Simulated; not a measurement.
# Ir3Zr3Si3, r2SCAN with spin-orbit coupling: a self-consistent calculation at fixed positions

Program: an electronic-structure code (development build), plane waves with its own PAW datasets. The cell is a known structure type with other elements put in, then strained and with its atoms displaced. It was generated, and needn't be a real material.

## Input

Lengths are in Å, energies in eV and positions fractional. Keys for the starting density, mixing and convergence are left out.

```yaml
crystal:
  lattice:
    - [6.91021, -0.047822, 0.010461]
    - [-3.49652, 6.041369, 0.00605]
    - [0.005232, 0.006515, 3.490061]
  atoms:
    - { symbol: Ir, position: [0.004037, 0.003134, 0.475996] }
    - { symbol: Zr, position: [0.626077, 0.015485, 0.494655] }
    - { symbol: Zr, position: [0.416978, 0.396373, 0.475756] }
    - { symbol: Zr, position: [0.034081, 0.652781, 0.477975] }
    - { symbol: Si, position: [0.312685, 0.024803, 0.021726] }
    - { symbol: Si, position: [0.738231, 0.746016, 0.989926] }
    - { symbol: Si, position: [0.01401, 0.285483, 0.018904] }
    - { symbol: Ir, position: [0.334445, 0.656037, 0.030534] }
    - { symbol: Ir, position: [0.652486, 0.316034, 0.064709] }
kpoints:
  mp_grid: { grid: [3, 3, 5], shift: [0.0, 0.0, 0.0] }
magnetization:
  noncollinear: true
  spin_orbit: true
scf:
  occupations: { method: fermi_dirac }
hamiltonian:
  pseudopotentials: { kind: paw_fr }
  xc: r2scan
basis:
  ecutwfc: 500
```

## Result

- Free energy: -50265.4865 eV per cell, -5585.0541 eV per atom (its zero depends on the PAW datasets)
- Energy extrapolated to zero smearing: -50265.4251 eV per cell
- Valence electrons: 99
- k-points at the start of the run: 23
- Spin: spinor wavefunctions, with every site's spin moment under 0.01 μB

Electrons near each atom are the smooth valence density's integral over a sphere (radii in Å: Ir 1.40, Zr 1.40, Si 1.40). The spheres may overlap, only waves up to 11 Å⁻¹ are summed, and the values aren't ionic charges.

| Atom | Electrons |
|---|---|
| Ir 1 | 16.40 |
| Zr 2 | 10.32 |
| Zr 3 | 10.34 |
| Zr 4 | 10.24 |
| Si 5 | 3.98 |
| Si 6 | 3.66 |
| Si 7 | 3.65 |
| Ir 8 | 16.40 |
| Ir 9 | 16.61 |

Long-wave Fourier components of the smooth valence density, as its integral over the cell times exp(-iG·r), in electrons:

| h k l | d, Å | Re | Im |
|---|---|---|---|
| 1 -1 0 | 6.028 | -2.48 | -0.87 |
| 0 1 0 | 6.017 | -0.89 | -0.81 |
| 1 0 0 | 5.957 | -5.46 | -1.07 |
| 1 -2 0 | 3.490 | 20.9 | 9.10 |
| 0 0 1 | 3.490 | -5.66 | -11.1 |
| 2 -1 0 | 3.455 | 20.8 | -9.46 |
| 1 1 0 | 3.449 | 26.7 | 17.7 |
| 0 1 1 | 3.024 | -18.5 | 1.16 |
| 1 -1 1 | 3.021 | -17.6 | 3.45 |
| 1 -1 -1 | 3.019 | -13.0 | 0.68 |
| 1 0 1 | 3.017 | -15.4 | 1.02 |
| 2 -2 0 | 3.014 | 5.40 | -0.21 |
| 0 1 -1 | 3.014 | -14.0 | -2.92 |
| 0 2 0 | 3.009 | 3.68 | -3.19 |

This state isn't known to be the ground state.
